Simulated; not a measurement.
# SrSnHTi, HSE06: a self-consistent calculation at fixed positions

Program: an electronic-structure code (development build), plane waves with its own PAW datasets. The cell is a known structure type with other elements put in, at an estimated volume. It was generated, and needn't be a real material.

## Input

Lengths are in Å, energies in eV and positions fractional. Keys for the starting density, mixing and convergence are left out.

```yaml
crystal:
  lattice:
    - [4.44296458, 0.0, 0.0]
    - [-2.22148179, 3.84772485, 0.0]
    - [0.0, 0.0, 5.1449545]
  atoms:
    - { symbol: Sr, position: [0.0, 0.0, 0.0] }
    - { symbol: Sn, position: [0.3333, 0.6667, 0.4521] }
    - { symbol: H, position: [0.6667, 0.3333, 0.9366] }
    - { symbol: Ti, position: [0.6667, 0.3333, 0.6006], spin: 1.0 }
kpoints:
  mp_grid: { grid: [5, 5, 4], shift: [0, 0, 0] }
magnetization:
  spin_polarized: true
scf:
  occupations: { method: fermi_dirac }
hamiltonian:
  pseudopotentials: { kind: paw }
  xc: hse06
basis:
  ecutwfc: 420
```

## Result

- Free energy: -12090.8665 eV per cell, -3022.7166 eV per atom (its zero depends on the PAW datasets)
- Energy extrapolated to zero smearing: -12090.8625 eV per cell
- Valence electrons: 37
- k-points at the start of the run: 33
- Spin: collinear
- Total spin moment of the cell: about 1.0 μB

Electrons near each atom are the smooth valence density's integral over a sphere (radii in Å: Sr 1.40, Sn 1.40, H 0.66, Ti 1.40). The spheres may overlap, only waves up to 11 Å⁻¹ are summed, and the values aren't ionic charges. The spin moments are the program's own, from other spheres that don't overlap.

| Atom | Electrons | Spin moment, μB |
|---|---|---|
| Sr 1 | 8.02 | 0.01 |
| Sn 2 | 12.55 | -0.06 |
| H 3 | 0.71 | 0.00 |
| Ti 4 | 10.88 | 0.55 |

Long-wave Fourier components of the smooth valence density, as its integral over the cell times exp(-iG·r), in electrons:

| h k l | d, Å | Re | Im |
|---|---|---|---|
| 0 0 1 | 5.145 | -10.8 | 2.77 |
| 0 1 0 | 3.848 | -3.73 | 0.44 |
| 1 0 0 | 3.848 | -3.73 | -0.44 |
| 1 -1 0 | 3.848 | -3.74 | 0.48 |
| 0 1 1 | 3.081 | 17.5 | -3.56 |
| 0 1 -1 | 3.081 | 5.13 | -1.28 |
| 1 0 1 | 3.081 | 5.13 | 1.28 |
| 1 0 -1 | 3.081 | 17.5 | 3.56 |
| 1 -1 1 | 3.081 | 17.5 | -3.53 |
| 1 -1 -1 | 3.081 | 5.18 | -1.32 |
| 0 0 2 | 2.572 | 12.0 | -1.52 |
| 1 1 0 | 2.221 | 15.0 | 0.00 |
| 1 -2 0 | 2.221 | 14.8 | 0.00 |
| 2 -1 0 | 2.221 | 14.8 | 0.00 |

This state isn't known to be the ground state.
